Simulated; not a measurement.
# PtRb2Br6, a composed functional: a self-consistent calculation at fixed positions

Program: an electronic-structure code (development build), plane waves with its own PAW datasets. The cell is a known structure type with other elements put in, then strained and with its atoms displaced. It was generated, and needn't be a real material.

## Input

Lengths are in Å, energies in eV and positions fractional. Keys for the starting density, mixing and convergence are left out.

```yaml
crystal:
  lattice:
    - [0.013858, 5.022737, 5.0705]
    - [5.156796, 0.030707, 5.053651]
    - [5.145647, 4.994739, 0.041856]
  atoms:
    - { symbol: Pt, position: [0.0074, 0.992921, 0.000734] }
    - { symbol: Rb, position: [0.246186, 0.247083, 0.255229] }
    - { symbol: Rb, position: [0.743099, 0.749406, 0.757426] }
    - { symbol: Br, position: [0.755092, 0.248717, 0.247414] }
    - { symbol: Br, position: [0.262965, 0.746519, 0.246189] }
    - { symbol: Br, position: [0.250446, 0.753232, 0.746142] }
    - { symbol: Br, position: [0.750759, 0.256726, 0.74061] }
    - { symbol: Br, position: [0.25641, 0.247519, 0.743647] }
    - { symbol: Br, position: [0.751249, 0.758442, 0.249108] }
kpoints:
  mp_grid: { grid: [2, 2, 2], shift: [0, 0, 0] }
magnetization:
  spin_polarized: false
scf:
  occupations: { method: methfessel_paxton, width: 0.2732 }
hamiltonian:
  pseudopotentials: { kind: paw }
  xc: { exchange: pbesol, correlation: pbesol, exx: { coeff: 0.389 } }
basis:
  ecutwfc: 420
```

## Result

The hybrid ran on the mesh above. Its free energy and density were then corrected to a 3×3×3 mesh, by adding the change that a PBEsol run showed between the two meshes.

- Free energy: -35498.4927 eV per cell, -3944.2770 eV per atom (its zero depends on the PAW datasets)
- Valence electrons: 78
- k-points at the start of the run: 8
- Spin: not polarised

Electrons near each atom are the smooth valence density's integral over a sphere (radii in Å: Pt 1.40, Rb 1.40, Br 1.40). The spheres may overlap, only waves up to 11 Å⁻¹ are summed, and the values aren't ionic charges.

| Atom | Electrons |
|---|---|
| Pt 1 | 16.85 |
| Rb 2 | 7.45 |
| Rb 3 | 7.45 |
| Br 4 | 6.06 |
| Br 5 | 6.10 |
| Br 6 | 6.07 |
| Br 7 | 6.07 |
| Br 8 | 6.09 |
| Br 9 | 6.12 |

Long-wave Fourier components of the smooth valence density, as its integral over the cell times exp(-iG·r), in electrons:

| h k l | d, Å | Re | Im |
|---|---|---|---|
| 1 1 1 | 5.875 | 15.5 | -0.11 |
| 1 0 0 | 5.854 | 14.9 | -0.69 |
| 0 1 0 | 5.826 | 15.7 | 0.64 |
| 0 0 1 | 5.809 | 15.1 | -0.06 |
| 0 1 1 | 5.144 | 11.9 | 1.19 |
| 1 1 0 | 5.041 | 11.8 | -0.96 |
| 1 0 1 | 4.993 | 11.7 | -0.64 |
| 1 2 1 | 3.609 | 14.8 | 0.84 |
| 1 0 -1 | 3.592 | 14.7 | 0.25 |
| 1 1 2 | 3.584 | 14.7 | -0.83 |
| 1 -1 0 | 3.582 | 14.7 | -0.60 |
| 2 1 1 | 3.568 | 14.7 | 0.33 |
| 0 1 -1 | 3.527 | 14.5 | 1.62 |
| 1 2 2 | 3.096 | 11.7 | 0.35 |

This state isn't known to be the ground state.
